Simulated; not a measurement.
# CoO3La, r2SCAN: a self-consistent calculation at fixed positions

Program: an electronic-structure code (development build), plane waves with its own PAW datasets. The cell is a known structure type with other elements put in, at an estimated volume. It was generated, and needn't be a real material.

## Input

Lengths are in Å, energies in eV and positions fractional. Keys for the starting density, mixing and convergence are left out.

```yaml
crystal:
  lattice:
    - [3.80530251, 0.0, 0.0]
    - [0.0, 3.80530251, 0.0]
    - [0.0, 0.0, 3.80530251]
  atoms:
    - { symbol: Co, position: [0.0, 0.0, 0.0] }
    - { symbol: O, position: [0.5, 0.0, 0.0] }
    - { symbol: O, position: [0.0, 0.5, 0.0] }
    - { symbol: O, position: [0.0, 0.0, 0.5] }
    - { symbol: La, position: [0.5, 0.5, 0.5] }
kpoints:
  mp_grid: { grid: [5, 5, 5], shift: [0.0, 0.0, 0.0] }
magnetization:
  spin_polarized: false
scf:
  occupations: { method: gaussian, width: 0.0607 }
hamiltonian:
  pseudopotentials: { kind: paw }
  xc: r2scan
basis:
  ecutwfc: 500
```

## Result

- Free energy: -13106.7154 eV per cell, -2621.3431 eV per atom (its zero depends on the PAW datasets)
- Energy extrapolated to zero smearing: -13106.7154 eV per cell
- Valence electrons: 46
- k-points at the start of the run: 10
- Spin: not polarised

Electrons near each atom are the smooth valence density's integral over a sphere (radii in Å: Co 1.39, O 0.95, La 1.40). The spheres may overlap, only waves up to 11 Å⁻¹ are summed, and the values aren't ionic charges.

| Atom | Electrons |
|---|---|
| Co 1 | 17.91 |
| O 2 | 5.76 |
| O 3 | 5.76 |
| O 4 | 5.76 |
| La 5 | 8.14 |

Long-wave Fourier components of the smooth valence density, as its integral over the cell times exp(-iG·r), in electrons:

| h k l | d, Å | Re | Im |
|---|---|---|---|
| 0 0 1 | 3.805 | 13.2 | 0.00 |
| 0 1 0 | 3.805 | 13.2 | 0.00 |
| 1 0 0 | 3.805 | 13.2 | 0.00 |
| 0 1 1 | 2.691 | 10.8 | 0.00 |
| 0 1 -1 | 2.691 | 10.8 | 0.00 |
| 1 0 1 | 2.691 | 10.8 | 0.00 |
| 1 0 -1 | 2.691 | 10.8 | 0.00 |
| 1 1 0 | 2.691 | 10.8 | 0.00 |
| 1 -1 0 | 2.691 | 10.8 | 0.00 |
| 1 1 1 | 2.197 | -1.99 | 0.00 |
| 1 1 -1 | 2.197 | -1.99 | 0.00 |
| 1 -1 1 | 2.197 | -1.99 | 0.00 |
| 1 -1 -1 | 2.197 | -1.99 | 0.00 |
| 0 0 2 | 1.903 | 18.7 | 0.00 |

This state isn't known to be the ground state.
